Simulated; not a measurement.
# PbF6Rb2, BLYP: a self-consistent calculation at fixed positions

Program: an electronic-structure code (development build), plane waves with its own PAW datasets. The cell is a known structure type with other elements put in, at an estimated volume. It was generated, and needn't be a real material.

## Input

Lengths are in Å, energies in eV and positions fractional. Keys for the starting density, mixing and convergence are left out.

```yaml
crystal:
  lattice:
    - [3.063659, 5.306409, 0.0]
    - [-3.063659, 5.306409, 0.0]
    - [0.0, 0.0, 4.823757]
  atoms:
    - { symbol: Pb, position: [0.0, 0.0, 0.0] }
    - { symbol: F, position: [0.3151, 0.8425, 0.2231] }
    - { symbol: F, position: [0.8424, 0.3151, 0.2231] }
    - { symbol: F, position: [0.8425, 0.8424, 0.2231] }
    - { symbol: F, position: [0.1576, 0.1575, 0.7769] }
    - { symbol: F, position: [0.1575, 0.6849, 0.7769] }
    - { symbol: F, position: [0.6849, 0.1576, 0.7769] }
    - { symbol: Rb, position: [0.3333, 0.3334, 0.2971] }
    - { symbol: Rb, position: [0.6667, 0.6666, 0.7029] }
kpoints:
  mp_grid: { grid: [4, 4, 4], shift: [0.0, 0.0, 0.0] }
magnetization:
  spin_polarized: false
scf:
  occupations: { method: cold, width: 0.0783 }
  lower_state_search: "off"
hamiltonian:
  pseudopotentials: { kind: paw }
  xc: blyp
basis:
  ecutwfc: 420
```

## Result

- Free energy: -23363.0405 eV per cell, -2595.8934 eV per atom (its zero depends on the PAW datasets)
- Energy extrapolated to zero smearing: -23363.0405 eV per cell
- Valence electrons: 74
- k-points at the start of the run: 24
- Spin: not polarised

Electrons near each atom are the smooth valence density's integral over a sphere (radii in Å: Pb 1.40, F 0.96, Rb 1.40). The spheres may overlap, only waves up to 11 Å⁻¹ are summed, and the values aren't ionic charges.

| Atom | Electrons |
|---|---|
| Pb 1 | 12.75 |
| F 2 | 6.73 |
| F 3 | 6.73 |
| F 4 | 6.73 |
| F 5 | 6.73 |
| F 6 | 6.73 |
| F 7 | 6.73 |
| Rb 8 | 7.44 |
| Rb 9 | 7.44 |

Long-wave Fourier components of the smooth valence density, as its integral over the cell times exp(-iG·r), in electrons:

| h k l | d, Å | Re | Im |
|---|---|---|---|
| 0 1 0 | 5.306 | 13.3 | 0.00 |
| 1 0 0 | 5.306 | 13.3 | 0.00 |
| 1 1 0 | 5.306 | 13.3 | 0.00 |
| 0 0 1 | 4.824 | 13.1 | 0.00 |
| 0 1 1 | 3.569 | 11.9 | 0.00 |
| 0 1 -1 | 3.569 | 10.9 | 0.00 |
| 1 0 1 | 3.569 | 11.9 | 0.00 |
| 1 0 -1 | 3.569 | 10.9 | 0.00 |
| 1 1 1 | 3.569 | 10.9 | 0.00 |
| 1 1 -1 | 3.569 | 11.9 | 0.00 |
| 1 2 0 | 3.064 | 5.27 | -0.01 |
| 1 -1 0 | 3.064 | 5.27 | -0.01 |
| 2 1 0 | 3.064 | 5.27 | 0.01 |
| 0 2 0 | 2.653 | -12.1 | 0.00 |

This state isn't known to be the ground state.
